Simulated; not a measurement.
# O6Ba2Te2, r2SCAN: a self-consistent calculation at fixed positions

Program: an electronic-structure code (development build), plane waves with its own PAW datasets. The cell is strained, with displaced atoms. It was generated, and needn't be a real material.

## Input

Lengths are in Å, energies in eV and positions fractional. Keys for the starting density, mixing and convergence are left out.

```yaml
crystal:
  lattice:
    - [4.675831, -0.003491, 0.065587]
    - [-0.004478, 5.895453, -0.009401]
    - [-1.927817, -0.009269, 6.955141]
  atoms:
    - { symbol: O, position: [0.17523, 0.015744, 0.329679] }
    - { symbol: O, position: [0.839758, 0.482045, 0.688246] }
    - { symbol: O, position: [0.796886, 0.994887, 0.672127] }
    - { symbol: O, position: [0.197245, 0.470529, 0.352133] }
    - { symbol: O, position: [0.680109, 0.255515, 0.0961] }
    - { symbol: O, position: [0.317332, 0.75409, 0.894941] }
    - { symbol: Ba, position: [0.345783, 0.281515, 0.684602] }
    - { symbol: Ba, position: [0.601584, 0.747674, 0.29002] }
    - { symbol: Te, position: [0.054687, 0.250295, 0.141885] }
    - { symbol: Te, position: [0.919487, 0.778724, 0.843396] }
kpoints:
  mp_grid: { grid: [4, 3, 3], shift: [0.0, 0.5, 0.5] }
magnetization:
  spin_polarized: false
scf:
  occupations: { method: fermi_dirac, width: 0.0689 }
  lower_state_search: "off"
hamiltonian:
  pseudopotentials: { kind: paw }
  xc: r2scan
basis:
  ecutwfc: 500
```

## Result

- Free energy: -29333.6892 eV per cell, -2933.3689 eV per atom (its zero depends on the PAW datasets)
- Energy extrapolated to zero smearing: -29333.6892 eV per cell
- Valence electrons: 88
- k-points at the start of the run: 19
- Spin: not polarised

Electrons near each atom are the smooth valence density's integral over a sphere (radii in Å: O 0.95, Ba 1.40, Te 1.40). The spheres may overlap, only waves up to 11 Å⁻¹ are summed, and the values aren't ionic charges.

| Atom | Electrons |
|---|---|
| O 1 | 5.70 |
| O 2 | 5.63 |
| O 3 | 5.80 |
| O 4 | 5.69 |
| O 5 | 5.87 |
| O 6 | 5.77 |
| Ba 7 | 7.36 |
| Ba 8 | 7.32 |
| Te 9 | 15.07 |
| Te 10 | 14.99 |

Long-wave Fourier components of the smooth valence density, as the integral over the cell of the density times exp(-iG·r), in electrons:

| h k l | d, Å | Re | Im |
|---|---|---|---|
| 0 0 1 | 6.981 | 9.60 | 1.40 |
| 0 1 0 | 5.895 | 0.86 | -2.20 |
| 1 0 0 | 4.524 | 17.9 | 0.11 |
| 0 1 -1 | 4.511 | 17.0 | 0.42 |
| 0 1 1 | 4.497 | -13.5 | 1.00 |
| 1 0 -1 | 4.330 | 19.0 | 1.21 |
| 1 -1 0 | 3.593 | 8.61 | 4.77 |
| 1 1 0 | 3.585 | -5.30 | -0.50 |
| 0 0 2 | 3.491 | -20.2 | -0.06 |
| 1 -1 -1 | 3.490 | -20.3 | -0.78 |
| 1 1 -1 | 3.490 | 26.0 | -1.33 |
| 1 0 1 | 3.421 | -5.67 | 4.01 |
| 1 0 -2 | 3.181 | -17.7 | -1.71 |
| 0 1 -2 | 3.008 | 28.7 | -3.17 |

This state isn't known to be the ground state.
